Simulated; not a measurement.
# F11NaZr2Ag, PBE: a self-consistent calculation at fixed positions

Program: an electronic-structure code (development build), plane waves with its own PAW datasets. The cell is strained, with displaced atoms. It was generated, and needn't be a real material.

## Input

Lengths are in Å, energies in eV and positions fractional. Keys for the starting density, mixing and convergence are left out.

```yaml
crystal:
  lattice:
    - [7.719164, -0.087985, -0.145145]
    - [-0.713355, 5.697594, -0.019514]
    - [-2.193629, -1.8977, 5.212867]
  atoms:
    - { symbol: F, position: [0.343232, 0.736283, 0.616411] }
    - { symbol: F, position: [0.651089, 0.273206, 0.381673] }
    - { symbol: F, position: [0.991867, 0.315019, 0.331266] }
    - { symbol: F, position: [0.966561, 0.635677, 0.644406] }
    - { symbol: Na, position: [0.003052, 0.001318, 0.979354] }
    - { symbol: F, position: [0.506532, 0.496287, 0.994807] }
    - { symbol: F, position: [0.339107, 0.218236, 0.55297] }
    - { symbol: F, position: [0.681817, 0.790366, 0.460882] }
    - { symbol: Zr, position: [0.249784, 0.495623, 0.742319] }
    - { symbol: Zr, position: [0.780068, 0.500976, 0.268917] }
    - { symbol: F, position: [0.114624, 0.259971, 0.824529] }
    - { symbol: F, position: [0.88174, 0.73399, 0.151776] }
    - { symbol: F, position: [0.736057, 0.224742, 0.945728] }
    - { symbol: F, position: [0.283956, 0.818924, 0.047759] }
    - { symbol: Ag, position: [0.480164, 0.000372, 0.495735] }
kpoints:
  mp_grid: { grid: [3, 4, 4], shift: [0.5, 0.5, 0.5] }
magnetization:
  spin_polarized: false
scf:
  occupations: { method: fermi_dirac }
  lower_state_search: "off"
hamiltonian:
  pseudopotentials: { kind: paw }
  xc: pbe
basis:
  ecutwfc: 420
```

## Result

- Free energy: -26350.7814 eV per cell, -1756.7188 eV per atom (its zero depends on the PAW datasets)
- Energy extrapolated to zero smearing: -26350.7174 eV per cell
- Valence electrons: 129
- k-points at the start of the run: 24
- Spin: not polarised

Electrons near each atom are the smooth valence density's integral over a sphere (radii in Å: F 0.96, Na 1.40, Zr 1.40, Ag 1.40). The spheres may overlap, only waves up to 11 Å⁻¹ are summed, and the values aren't ionic charges.

| Atom | Electrons |
|---|---|
| F 1 | 6.77 |
| F 2 | 6.75 |
| F 3 | 6.76 |
| F 4 | 6.77 |
| Na 5 | 8.30 |
| F 6 | 6.80 |
| F 7 | 6.84 |
| F 8 | 6.70 |
| Zr 9 | 10.59 |
| Zr 10 | 10.81 |
| F 11 | 6.77 |
| F 12 | 6.77 |
| F 13 | 6.73 |
| F 14 | 6.70 |
| Ag 15 | 18.21 |

Long-wave Fourier components of the smooth valence density, as its integral over the cell times exp(-iG·r), in electrons:

| h k l | d, Å | Re | Im |
|---|---|---|---|
| 1 0 0 | 6.877 | -6.33 | 0.28 |
| 1 0 -1 | 5.421 | -6.16 | 1.41 |
| 0 1 0 | 5.321 | -2.99 | -2.09 |
| 0 0 1 | 5.160 | -13.4 | 1.47 |
| 1 -1 0 | 4.893 | -13.9 | -4.10 |
| 0 1 -1 | 4.608 | -8.92 | 0.74 |
| 1 1 -1 | 4.143 | 56.2 | -0.76 |
| 1 1 0 | 3.748 | -8.39 | -5.47 |
| 2 0 -1 | 3.707 | -8.85 | -3.88 |
| 1 -1 1 | 3.576 | 4.09 | 4.46 |
| 1 -1 -1 | 3.526 | 36.7 | -1.68 |
| 1 0 1 | 3.463 | 46.0 | 0.21 |
| 2 0 0 | 3.439 | 3.96 | 10.2 |
| 2 -1 0 | 3.324 | 33.9 | 2.64 |

This state isn't known to be the ground state.
